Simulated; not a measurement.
# Rb2KF5V, a composed functional: a self-consistent calculation at fixed positions

Program: an electronic-structure code (development build), plane waves with its own PAW datasets. The cell is a crystal's, with a point defect. It was generated, and needn't be a real material.

## Input

Lengths are in Å, energies in eV and positions fractional. Keys for the starting density, mixing and convergence are left out.

```yaml
crystal:
  lattice:
    - [0.035548, 4.629898, 4.400146]
    - [4.569986, 0.001573, 4.43412]
    - [4.464858, 4.558745, 0.106701]
  atoms:
    - { symbol: Rb, position: [0.255933, 0.245973, 0.245859] }
    - { symbol: Rb, position: [0.746336, 0.752381, 0.752112] }
    - { symbol: K, position: [0.504456, 0.500688, 0.502503] }
    - { symbol: F, position: [0.773288, 0.215248, 0.226102] }
    - { symbol: F, position: [0.21764, 0.785997, 0.21677] }
    - { symbol: F, position: [0.771829, 0.218252, 0.788921] }
    - { symbol: F, position: [0.221527, 0.225184, 0.777319] }
    - { symbol: F, position: [0.788602, 0.777654, 0.211758] }
    - { symbol: V, position: [0.004884, 0.002737, 0.996094] }
kpoints:
  mp_grid: { grid: [4, 4, 4], shift: [0.0, 0.5, 0.5] }
magnetization:
  spin_polarized: false
scf:
  occupations: { method: fermi_dirac }
  lower_state_search: "off"
hamiltonian:
  pseudopotentials: { kind: paw }
  xc:
    exchange: { pbe: { weight: 1.0, kappa: 0.931, mu: 0.2402 } }
    correlation: { pbe: { weight: 1.0, beta: 0.0496 } }
basis:
  ecutwfc: 420
```

## Result

- Free energy: -15112.3654 eV per cell, -1679.1517 eV per atom (its zero depends on the PAW datasets)
- Energy extrapolated to zero smearing: -15112.1355 eV per cell
- Valence electrons: 75
- k-points at the start of the run: 32
- Spin: not polarised

Electrons near each atom are the smooth valence density's integral over a sphere (radii in Å: Rb 1.40, K 1.40, F 0.96, V 1.40). The spheres may overlap, only waves up to 11 Å⁻¹ are summed, and the values aren't ionic charges.

| Atom | Electrons |
|---|---|
| Rb 1 | 7.45 |
| Rb 2 | 7.45 |
| K 3 | 7.92 |
| F 4 | 6.71 |
| F 5 | 6.70 |
| F 6 | 6.70 |
| F 7 | 6.72 |
| F 8 | 6.72 |
| V 9 | 12.60 |

Long-wave Fourier components of the smooth valence density, as its integral over the cell times exp(-iG·r), in electrons:

| h k l | d, Å | Re | Im |
|---|---|---|---|
| 1 1 1 | 5.234 | 9.64 | -6.27 |
| 0 1 0 | 5.229 | 10.3 | -6.60 |
| 1 0 0 | 5.173 | 9.19 | 6.31 |
| 0 0 1 | 5.066 | 10.5 | -6.00 |
| 1 0 1 | 4.593 | 12.2 | -0.45 |
| 0 1 1 | 4.497 | 24.2 | -2.49 |
| 1 1 0 | 4.362 | 12.1 | 0.51 |
| 1 -1 0 | 3.239 | 18.6 | 0.87 |
| 2 1 1 | 3.189 | 7.37 | -0.43 |
| 1 1 2 | 3.188 | 18.4 | -1.77 |
| 1 2 1 | 3.182 | 18.3 | -2.88 |
| 0 1 -1 | 3.137 | 7.49 | 0.46 |
| 1 0 -1 | 3.082 | 17.7 | 2.20 |
| 2 0 1 | 2.767 | 0.77 | 4.89 |

This state isn't known to be the ground state.
